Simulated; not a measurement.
# S7KP2C, PBEsol: a self-consistent calculation at fixed positions

Program: an electronic-structure code (development build), plane waves with its own PAW datasets. The cell is a known structure type with other elements put in, then strained and with its atoms displaced. It was generated, and needn't be a real material.

## Input

Lengths are in Å, energies in eV and positions fractional. Keys for the starting density, mixing and convergence are left out.

```yaml
crystal:
  lattice:
    - [4.252719, 4.886015, -0.05493]
    - [4.213659, -4.851727, 0.052023]
    - [0.947978, 0.070769, -6.089953]
  atoms:
    - { symbol: S, position: [0.70489, 0.637352, 0.302638] }
    - { symbol: S, position: [0.382376, 0.29738, 0.706662] }
    - { symbol: S, position: [0.894039, 0.521148, 0.81783] }
    - { symbol: S, position: [0.480391, 0.104605, 0.179247] }
    - { symbol: K, position: [0.918144, 0.077553, 0.5113] }
    - { symbol: P, position: [0.96901, 0.635836, 0.089194] }
    - { symbol: P, position: [0.365323, 0.03297, 0.907362] }
    - { symbol: C, position: [0.498491, 0.493007, 0.997921] }
    - { symbol: S, position: [0.040483, 0.967452, 0.989448] }
    - { symbol: S, position: [0.173303, 0.531087, 0.252505] }
    - { symbol: S, position: [0.472219, 0.822048, 0.752573] }
kpoints:
  mp_grid: { grid: [3, 3, 3], shift: [0.0, 0.0, 0.5] }
magnetization:
  spin_polarized: false
scf:
  occupations: { method: fermi_dirac }
  lower_state_search: "off"
hamiltonian:
  pseudopotentials: { kind: paw }
  xc: pbesol
basis:
  ecutwfc: 420
```

## Result

- Free energy: -9434.6554 eV per cell, -857.6959 eV per atom (its zero depends on the PAW datasets)
- Energy extrapolated to zero smearing: -9434.5543 eV per cell
- Valence electrons: 65
- k-points at the start of the run: 14
- Spin: not polarised

Electrons near each atom are the smooth valence density's integral over a sphere (radii in Å: S 1.32, K 1.40, P 1.39, C 1.06). The spheres may overlap, only waves up to 11 Å⁻¹ are summed, and the values aren't ionic charges.

| Atom | Electrons |
|---|---|
| S 1 | 5.30 |
| S 2 | 5.35 |
| S 3 | 5.37 |
| S 4 | 5.36 |
| K 5 | 7.81 |
| P 6 | 5.87 |
| P 7 | 6.06 |
| C 8 | 2.94 |
| S 9 | 5.54 |
| S 10 | 5.45 |
| S 11 | 5.51 |

Long-wave Fourier components of the smooth valence density, as its integral over the cell times exp(-iG·r), in electrons:

| h k l | d, Å | Re | Im |
|---|---|---|---|
| 1 0 0 | 6.359 | 0.49 | -1.06 |
| 0 1 0 | 6.330 | 0.96 | 1.52 |
| 0 0 1 | 6.088 | 8.46 | 1.08 |
| 1 -1 0 | 4.868 | 3.65 | -5.18 |
| 1 0 1 | 4.719 | -1.08 | -8.78 |
| 0 1 1 | 4.631 | -0.15 | 8.40 |
| 1 1 0 | 4.183 | -4.23 | 0.41 |
| 0 1 -1 | 4.180 | -5.59 | 0.49 |
| 1 0 -1 | 4.135 | -5.16 | -2.07 |
| 1 -1 1 | 3.844 | -3.40 | -11.1 |
| 1 -1 -1 | 3.762 | -3.51 | -11.8 |
| 1 1 1 | 3.726 | 1.00 | 0.84 |
| 1 1 -1 | 3.224 | -8.53 | -0.99 |
| 2 0 0 | 3.180 | 11.2 | 9.02 |

This state isn't known to be the ground state.
